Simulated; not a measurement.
# Se4Ni4, RPBE with spin-orbit coupling: a self-consistent calculation at fixed positions

Program: an electronic-structure code (development build), plane waves with its own PAW datasets. The cell is strained, with displaced atoms. It was generated, and needn't be a real material.

## Input

Lengths are in Å, energies in eV and positions fractional. Keys for the starting density, mixing and convergence are left out.

```yaml
crystal:
  lattice:
    - [5.464047, -3.185951, 0.04583]
    - [1.809038, 3.164639, 0.002629]
    - [3.671996, -0.026683, 5.268709]
  atoms:
    - { symbol: Se, position: [0.206535, 0.846138, 0.251694] }
    - { symbol: Se, position: [0.692262, 0.419538, 0.269703] }
    - { symbol: Se, position: [0.311661, 0.62869, 0.730631] }
    - { symbol: Se, position: [0.763034, 0.112271, 0.765263] }
    - { symbol: Ni, position: [0.988023, 0.025259, 0.020467], spin: 2, spin_axis: [0.57177, -0.00415, 0.8204] }
    - { symbol: Ni, position: [0.509563, 0.530222, 0.019166], spin: 2, spin_axis: [0.57177, -0.00415, 0.8204] }
    - { symbol: Ni, position: [0.262791, 0.203733, 0.499859], spin: 2, spin_axis: [0.57177, -0.00415, 0.8204] }
    - { symbol: Ni, position: [0.761551, 0.760867, 0.514679], spin: 2, spin_axis: [0.57177, -0.00415, 0.8204] }
kpoints:
  mp_grid: { grid: [4, 5, 4], shift: [0.5, 0.5, 0.0] }
magnetization:
  noncollinear: true
  spin_orbit: true
scf:
  occupations: { method: fermi_dirac }
hamiltonian:
  pseudopotentials: { kind: paw_fr }
  xc: rpbe
basis:
  ecutwfc: 420
```

## Result

- Free energy: -45282.2078 eV per cell, -5660.2760 eV per atom (its zero depends on the PAW datasets)
- Energy extrapolated to zero smearing: -45282.1252 eV per cell
- Valence electrons: 136
- k-points at the start of the run: 80
- Spin: spinor wavefunctions, with every site's spin moment under 0.01 μB

Electrons near each atom are the smooth valence density's integral over a sphere (radii in Å: Se 1.40, Ni 1.38). The spheres may overlap, only waves up to 11 Å⁻¹ are summed, and the values aren't ionic charges.

| Atom | Electrons |
|---|---|
| Se 1 | 15.20 |
| Se 2 | 15.23 |
| Se 3 | 15.13 |
| Se 4 | 15.24 |
| Ni 5 | 17.65 |
| Ni 6 | 17.98 |
| Ni 7 | 17.87 |
| Ni 8 | 17.93 |

Long-wave Fourier components of the smooth valence density, as its integral over the cell times exp(-iG·r), in electrons:

| h k l | d, Å | Re | Im |
|---|---|---|---|
| 1 0 1 | 5.451 | -1.33 | 0.72 |
| 1 0 0 | 5.381 | -5.44 | 2.81 |
| 0 0 1 | 5.244 | -2.39 | -2.61 |
| 0 1 1 | 3.445 | -0.18 | 3.11 |
| 0 1 0 | 3.441 | 2.44 | 5.90 |
| 1 -1 0 | 3.170 | 34.4 | -0.46 |
| 2 0 1 | 3.162 | 33.0 | -9.41 |
| 1 1 1 | 3.146 | 29.3 | -7.93 |
| 1 0 2 | 3.079 | -0.07 | 1.20 |
| 1 0 -1 | 3.041 | 3.37 | 5.34 |
| 2 0 2 | 2.726 | 36.0 | 1.36 |
| 1 -1 1 | 2.720 | -34.1 | 6.35 |
| 1 1 2 | 2.708 | -33.3 | -8.83 |
| 1 -1 -1 | 2.706 | 34.9 | 14.5 |

This state isn't known to be the ground state.
